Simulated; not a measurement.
# Zr2Cl8, a composed functional: a self-consistent calculation at fixed positions

Program: an electronic-structure code (development build), plane waves with its own PAW datasets. The cell is disordered. It was generated, and needn't be a real material.

## Input

Lengths are in Å, energies in eV and positions fractional. Keys for the starting density, mixing and convergence are left out.

```yaml
crystal:
  lattice:
    - [6.388395, 0.102087, 0.816965]
    - [-0.354432, 7.308494, -0.133545]
    - [0.330211, -1.406129, 6.503147]
  atoms:
    - { symbol: Zr, position: [0.904309, 0.937149, 0.456054] }
    - { symbol: Zr, position: [0.373515, 0.110966, 0.868963] }
    - { symbol: Cl, position: [0.876824, 0.278341, 0.893723] }
    - { symbol: Cl, position: [0.319679, 0.701034, 0.51424] }
    - { symbol: Cl, position: [0.098902, 0.501042, 0.197072] }
    - { symbol: Cl, position: [0.719512, 0.306374, 0.323773] }
    - { symbol: Cl, position: [0.643041, 0.611125, 0.159076] }
    - { symbol: Cl, position: [0.918575, 0.542169, 0.637043] }
    - { symbol: Cl, position: [0.427519, 0.009992, 0.3299] }
    - { symbol: Cl, position: [0.394495, 0.570209, 0.851385] }
kpoints:
  mp_grid: { grid: [3, 3, 3], shift: [0.0, 0.0, 0.0] }
magnetization:
  spin_polarized: false
scf:
  occupations: { method: fermi_dirac }
  lower_state_search: "off"
hamiltonian:
  pseudopotentials: { kind: paw }
  xc: { exchange: r2scan, correlation: pbesol }
basis:
  ecutwfc: 500
```

## Result

- Free energy: -17092.1752 eV per cell, -1709.2175 eV per atom (its zero depends on the PAW datasets)
- Energy extrapolated to zero smearing: -17091.9692 eV per cell
- Valence electrons: 80
- k-points at the start of the run: 14
- Spin: not polarised

Electrons near each atom are the smooth valence density's integral over a sphere (radii in Å: Zr 1.40, Cl 1.28). The spheres may overlap, only waves up to 11 Å⁻¹ are summed, and the values aren't ionic charges.

| Atom | Electrons |
|---|---|
| Zr 1 | 9.37 |
| Zr 2 | 9.42 |
| Cl 3 | 6.07 |
| Cl 4 | 6.03 |
| Cl 5 | 6.07 |
| Cl 6 | 6.06 |
| Cl 7 | 6.08 |
| Cl 8 | 6.04 |
| Cl 9 | 6.11 |
| Cl 10 | 6.03 |

Long-wave Fourier components of the smooth valence density, as the integral over the cell of the density times exp(-iG·r), in electrons:

| h k l | d, Å | Re | Im |
|---|---|---|---|
| 0 1 0 | 7.120 | -5.07 | -0.61 |
| 0 0 1 | 6.391 | -4.80 | -3.32 |
| 1 0 0 | 6.348 | -2.01 | 1.25 |
| 0 1 -1 | 5.411 | -11.0 | -11.4 |
| 1 0 1 | 4.933 | -0.84 | -4.38 |
| 1 1 0 | 4.750 | 0.32 | -4.14 |
| 1 -1 0 | 4.727 | -10.7 | -2.06 |
| 1 -1 1 | 4.428 | 2.30 | 1.06 |
| 0 1 1 | 4.293 | -4.40 | -10.8 |
| 1 0 -1 | 4.170 | -14.4 | -4.11 |
| 1 1 -1 | 3.865 | -7.81 | -7.02 |
| 1 1 1 | 3.762 | -5.74 | -8.37 |
| 0 2 0 | 3.560 | 10.7 | -10.6 |
| 0 2 -1 | 3.465 | -11.2 | -6.00 |

This state isn't known to be the ground state.
